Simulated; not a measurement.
# TlMnO3, HSE06: a self-consistent calculation at fixed positions

Program: an electronic-structure code (development build), plane waves with its own PAW datasets. The cell is a known structure type with other elements put in, at an estimated volume. It was generated, and needn't be a real material.

## Input

Lengths are in Å, energies in eV and positions fractional. Keys for the starting density, mixing and convergence are left out.

```yaml
crystal:
  lattice:
    - [3.88990389, 0.0, 0.0]
    - [0.0, 3.88990389, 0.0]
    - [0.0, 0.0, 3.88990389]
  atoms:
    - { symbol: Tl, position: [0.0, 0.0, 0.0], spin: 0.0 }
    - { symbol: Mn, position: [0.5, 0.5, 0.5], spin: 4.5 }
    - { symbol: O, position: [0.5, 0.5, 0.0], spin: 0.0 }
    - { symbol: O, position: [0.5, 0.0, 0.5], spin: 0.0 }
    - { symbol: O, position: [0.0, 0.5, 0.5], spin: 0.0 }
kpoints:
  mp_grid: { grid: [3, 3, 3], shift: [0, 0, 0] }
magnetization:
  spin_polarized: true
scf:
  occupations: { method: cold, width: 0.0303 }
hamiltonian:
  pseudopotentials: { kind: paw }
  xc: hse06
basis:
  ecutwfc: 420
```

## Result

The hybrid ran on the mesh above. Its free energy and density were then corrected to a 5×5×5 mesh, by adding the change that a PBE run showed between the two meshes.

- Free energy: -17044.3664 eV per cell, -3408.8733 eV per atom (its zero depends on the PAW datasets)
- Valence electrons: 46
- Spin: collinear
- Total spin moment of the cell: about 3.0 μB

Electrons near each atom are the smooth valence density's integral over a sphere (radii in Å: Tl 1.40, Mn 1.40, O 0.95). The spheres may overlap, only waves up to 11 Å⁻¹ are summed, and the values aren't ionic charges. The spin moments are the program's own, from other spheres that don't overlap.

| Atom | Electrons | Spin moment, μB |
|---|---|---|
| Tl 1 | 10.89 | -0.07 |
| Mn 2 | 15.33 | 3.17 |
| O 3 | 5.66 | -0.04 |
| O 4 | 5.65 | -0.06 |
| O 5 | 5.65 | -0.06 |

Long-wave Fourier components of the smooth valence density, as its integral over the cell times exp(-iG·r), in electrons:

| h k l | d, Å | Re | Im |
|---|---|---|---|
| 0 0 1 | 3.890 | -8.13 | 0.00 |
| 0 1 0 | 3.890 | -8.12 | 0.00 |
| 1 0 0 | 3.890 | -8.12 | 0.00 |
| 0 1 1 | 2.751 | 11.6 | 0.00 |
| 0 1 -1 | 2.751 | 11.6 | 0.00 |
| 1 0 1 | 2.751 | 11.6 | 0.00 |
| 1 0 -1 | 2.751 | 11.6 | 0.00 |
| 1 1 0 | 2.751 | 11.6 | 0.00 |
| 1 -1 0 | 2.751 | 11.6 | 0.00 |
| 1 1 1 | 2.246 | 6.91 | 0.00 |
| 1 1 -1 | 2.246 | 6.91 | 0.00 |
| 1 -1 1 | 2.246 | 6.91 | 0.00 |
| 1 -1 -1 | 2.246 | 6.91 | 0.00 |
| 0 0 2 | 1.945 | 19.6 | 0.00 |

This state isn't known to be the ground state.
